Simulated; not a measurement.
# Tl2Cl6Co2, a composed functional: a self-consistent calculation at fixed positions

Program: an electronic-structure code (development build), plane waves with its own PAW datasets. The cell is a known structure type with other elements put in, then strained and with its atoms displaced. It was generated, and needn't be a real material.

## Input

Lengths are in Å, energies in eV and positions fractional. Keys for the starting density, mixing and convergence are left out.

```yaml
crystal:
  lattice:
    - [6.775017, -0.053202, 0.029761]
    - [-3.433582, 5.875535, -0.042612]
    - [0.025273, -0.027191, 5.84057]
  atoms:
    - { symbol: Tl, position: [0.303954, 0.637965, 0.756475] }
    - { symbol: Tl, position: [0.639439, 0.311747, 0.274533] }
    - { symbol: Cl, position: [0.172071, 0.838442, 0.242] }
    - { symbol: Cl, position: [0.315241, 0.172682, 0.739947] }
    - { symbol: Cl, position: [0.159806, 0.337402, 0.268805] }
    - { symbol: Cl, position: [0.864704, 0.169741, 0.752226] }
    - { symbol: Cl, position: [0.691952, 0.843345, 0.237331] }
    - { symbol: Cl, position: [0.856922, 0.700971, 0.782295] }
    - { symbol: Co, position: [0.005918, 0.012043, 0.018321] }
    - { symbol: Co, position: [0.995664, 0.005833, 0.524754] }
kpoints:
  mp_grid: { grid: [2, 2, 2], shift: [0, 0, 0] }
magnetization:
  spin_polarized: false
scf:
  occupations: { method: fermi_dirac, width: 0.0494 }
hamiltonian:
  pseudopotentials: { kind: paw }
  xc:
    exchange: pbe
    correlation: pbe
    exx: { coeff: 0.376, omega: 0.263 }
basis:
  ecutwfc: 420
```

## Result

The hybrid ran on the mesh above. Its free energy and density were then corrected to a 3×3×3 mesh, by adding the change that a PBE run showed between the two meshes.

- Free energy: -39635.3298 eV per cell, -3963.5330 eV per atom (its zero depends on the PAW datasets)
- Valence electrons: 102
- k-points at the start of the run: 8
- Spin: not polarised

Electrons near each atom are the smooth valence density's integral over a sphere (radii in Å: Tl 1.40, Cl 1.28, Co 1.39). The spheres may overlap, only waves up to 11 Å⁻¹ are summed, and the values aren't ionic charges.

| Atom | Electrons |
|---|---|
| Tl 1 | 11.10 |
| Tl 2 | 11.08 |
| Cl 3 | 6.26 |
| Cl 4 | 6.31 |
| Cl 5 | 6.28 |
| Cl 6 | 6.35 |
| Cl 7 | 6.30 |
| Cl 8 | 6.31 |
| Co 9 | 16.63 |
| Co 10 | 16.62 |

Long-wave Fourier components of the smooth valence density, as its integral over the cell times exp(-iG·r), in electrons:

| h k l | d, Å | Re | Im |
|---|---|---|---|
| 1 -1 0 | 5.902 | 28.5 | 2.43 |
| 0 1 0 | 5.848 | 27.0 | -3.27 |
| 0 0 1 | 5.840 | -0.15 | 0.60 |
| 1 0 0 | 5.823 | 29.5 | -3.09 |
| 1 -1 1 | 4.177 | -7.75 | 2.05 |
| 0 1 -1 | 4.152 | 7.58 | 4.65 |
| 1 0 1 | 4.129 | 9.52 | 3.79 |
| 1 -1 -1 | 4.126 | 9.13 | -1.52 |
| 1 0 -1 | 4.118 | -7.00 | -4.87 |
| 0 1 1 | 4.113 | -6.45 | 1.81 |
| 1 -2 0 | 3.402 | 33.4 | 0.34 |
| 2 -1 0 | 3.387 | 33.8 | 6.02 |
| 1 1 0 | 3.357 | 32.9 | 4.26 |
| 1 -2 1 | 2.956 | -1.46 | 0.68 |

This state isn't known to be the ground state.
